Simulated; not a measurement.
# Sm3In3Cr3, r2SCAN +U: a self-consistent calculation at fixed positions

Program: an electronic-structure code (development build), plane waves with its own PAW datasets. The cell is a known structure type with other elements put in, at an estimated volume. It was generated, and needn't be a real material.

## Input

Lengths are in Å, energies in eV and positions fractional. Keys for the starting density, mixing and convergence are left out.

```yaml
crystal:
  lattice:
    - [3.78194862, 6.55052558, 0.0]
    - [-3.78194862, 6.55052558, 0.0]
    - [0.0, 0.0, 4.67266685]
  atoms:
    - { symbol: Sm, position: [0.56823, 0.43177, 0.0] }
    - { symbol: Sm, position: [0.43177, 0.0, 0.0] }
    - { symbol: Sm, position: [0.0, 0.56823, 0.0] }
    - { symbol: In, position: [0.0, 0.0, 0.0] }
    - { symbol: Cr, position: [0.2428, 0.7572, 0.5] }
    - { symbol: Cr, position: [0.7572, 0.0, 0.5] }
    - { symbol: Cr, position: [0.0, 0.2428, 0.5] }
    - { symbol: In, position: [0.3333, 0.3334, 0.5] }
    - { symbol: In, position: [0.6667, 0.6666, 0.5] }
kpoints:
  mp_grid: { grid: [3, 3, 4], shift: [0.0, 0.0, 0.0] }
magnetization:
  spin_polarized: true
scf:
  occupations: { method: fermi_dirac, width: 0.0615 }
hamiltonian:
  pseudopotentials: { kind: paw }
  xc: r2scan
  hubbard:
    projectors: all-electron-ortho-atomic
    sites:
      - { species: Cr, l: d, u_eff: 2.29 }
      - { species: Sm, l: f, u_eff: 7.48 }
basis:
  ecutwfc: 500
```

## Result

- Free energy: -51755.5972 eV per cell, -5750.6219 eV per atom (its zero depends on the PAW datasets)
- Energy extrapolated to zero smearing: -51755.5572 eV per cell
- Valence electrons: 129
- k-points at the start of the run: 12
- Spin: collinear
- Total spin moment of the cell: about 6.4 μB

Electrons near each atom are the smooth valence density's integral over a sphere (radii in Å: Sm 1.40, In 1.40, Cr 1.40). The spheres may overlap, only waves up to 11 Å⁻¹ are summed, and the values aren't ionic charges. The spin moments are the program's own, from other spheres that don't overlap.

| Atom | Electrons | Spin moment, μB |
|---|---|---|
| Sm 1 | 13.87 | 6.06 |
| Sm 2 | 13.87 | 6.06 |
| Sm 3 | 13.87 | 6.06 |
| In 4 | 11.58 | 0.19 |
| Cr 5 | 12.95 | -4.16 |
| Cr 6 | 12.95 | -4.17 |
| Cr 7 | 12.95 | -4.16 |
| In 8 | 11.63 | 0.18 |
| In 9 | 11.63 | 0.18 |

Long-wave Fourier components of the smooth valence density, as its integral over the cell times exp(-iG·r), in electrons:

| h k l | d, Å | Re | Im |
|---|---|---|---|
| 0 1 0 | 6.551 | 2.61 | 0.00 |
| 1 1 0 | 6.551 | 2.62 | 0.00 |
| 1 0 0 | 6.551 | 2.62 | 0.00 |
| 0 0 1 | 4.673 | -9.15 | 0.00 |
| 0 1 1 | 3.804 | -2.18 | 0.00 |
| 0 1 -1 | 3.804 | -2.18 | 0.00 |
| 1 0 1 | 3.804 | -2.20 | 0.00 |
| 1 0 -1 | 3.804 | -2.20 | 0.00 |
| 1 1 1 | 3.804 | -2.20 | 0.00 |
| 1 1 -1 | 3.804 | -2.20 | 0.00 |
| 1 2 0 | 3.782 | 5.01 | 3.54 |
| 1 -1 0 | 3.782 | 5.01 | 3.54 |
| 2 1 0 | 3.782 | 5.02 | -3.54 |
| 0 2 0 | 3.275 | 12.3 | 0.00 |

This state isn't known to be the ground state. An open f shell has many self-consistent states, and a run often ends in a higher one.
